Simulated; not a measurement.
# Nd4O4Cl4, PBE: a self-consistent calculation at fixed positions

Program: an electronic-structure code (development build), plane waves with its own PAW datasets. The cell is strained, with displaced atoms. It was generated, and needn't be a real material.

## Input

Lengths are in Å, energies in eV and positions fractional. Keys for the starting density, mixing and convergence are left out.

```yaml
crystal:
  lattice:
    - [8.046976, -0.029691, 0.021416]
    - [-0.014845, 3.954356, -0.054471]
    - [0.018074, -0.091941, 6.581622]
  atoms:
    - { symbol: Nd, position: [0.011182, 0.533786, 0.173286] }
    - { symbol: Nd, position: [0.504536, 0.497618, 0.175472] }
    - { symbol: Nd, position: [0.251906, 0.985744, 0.825226] }
    - { symbol: Nd, position: [0.751663, 0.989347, 0.80276] }
    - { symbol: O, position: [0.014107, 0.014186, 0.998377] }
    - { symbol: O, position: [0.490243, 0.985822, 0.989677] }
    - { symbol: O, position: [0.26571, 0.479545, 0.98217] }
    - { symbol: O, position: [0.744312, 0.501677, 0.994023] }
    - { symbol: Cl, position: [0.974796, 0.479745, 0.641532] }
    - { symbol: Cl, position: [0.491353, 0.495399, 0.631436] }
    - { symbol: Cl, position: [0.25625, 0.031134, 0.353501] }
    - { symbol: Cl, position: [0.744652, 0.034475, 0.364496] }
kpoints:
  mp_grid: { grid: [3, 5, 3], shift: [0.0, 0.0, 0.0] }
magnetization:
  spin_polarized: false
scf:
  occupations: { method: fermi_dirac }
  lower_state_search: "off"
hamiltonian:
  pseudopotentials: { kind: paw }
  xc: pbe
basis:
  ecutwfc: 420
```

## Result

- Free energy: -35930.3538 eV per cell, -2994.1962 eV per atom (its zero depends on the PAW datasets)
- Energy extrapolated to zero smearing: -35929.1766 eV per cell
- Valence electrons: 108
- k-points at the start of the run: 23
- Spin: not polarised

Electrons near each atom are the smooth valence density's integral over a sphere (radii in Å: Nd 1.40, O 0.95, Cl 1.28). The spheres may overlap, only waves up to 11 Å⁻¹ are summed, and the values aren't ionic charges.

| Atom | Electrons |
|---|---|
| Nd 1 | 11.58 |
| Nd 2 | 11.62 |
| Nd 3 | 11.75 |
| Nd 4 | 11.55 |
| O 5 | 5.73 |
| O 6 | 5.72 |
| O 7 | 5.74 |
| O 8 | 5.69 |
| Cl 9 | 6.29 |
| Cl 10 | 6.28 |
| Cl 11 | 6.28 |
| Cl 12 | 6.28 |

Long-wave Fourier components of the smooth valence density, as its integral over the cell times exp(-iG·r), in electrons:

| h k l | d, Å | Re | Im |
|---|---|---|---|
| 1 0 0 | 8.047 | -1.41 | -0.69 |
| 0 0 1 | 6.580 | 26.9 | 1.75 |
| 1 0 1 | 5.107 | -1.28 | -2.78 |
| 1 0 -1 | 5.081 | 1.13 | -3.17 |
| 2 0 0 | 4.023 | -0.35 | 1.11 |
| 0 1 0 | 3.953 | -0.02 | -0.24 |
| 1 -1 0 | 3.558 | 0.85 | -1.55 |
| 1 1 0 | 3.538 | 0.39 | -0.36 |
| 2 0 1 | 3.441 | -2.16 | -16.7 |
| 0 1 -1 | 3.431 | -0.10 | -12.3 |
| 2 0 -1 | 3.425 | 4.04 | 13.9 |
| 0 1 1 | 3.348 | -1.19 | 16.1 |
| 0 0 2 | 3.290 | -2.18 | 0.58 |
| 1 -1 1 | 3.166 | -0.95 | -1.95 |

This state isn't known to be the ground state.
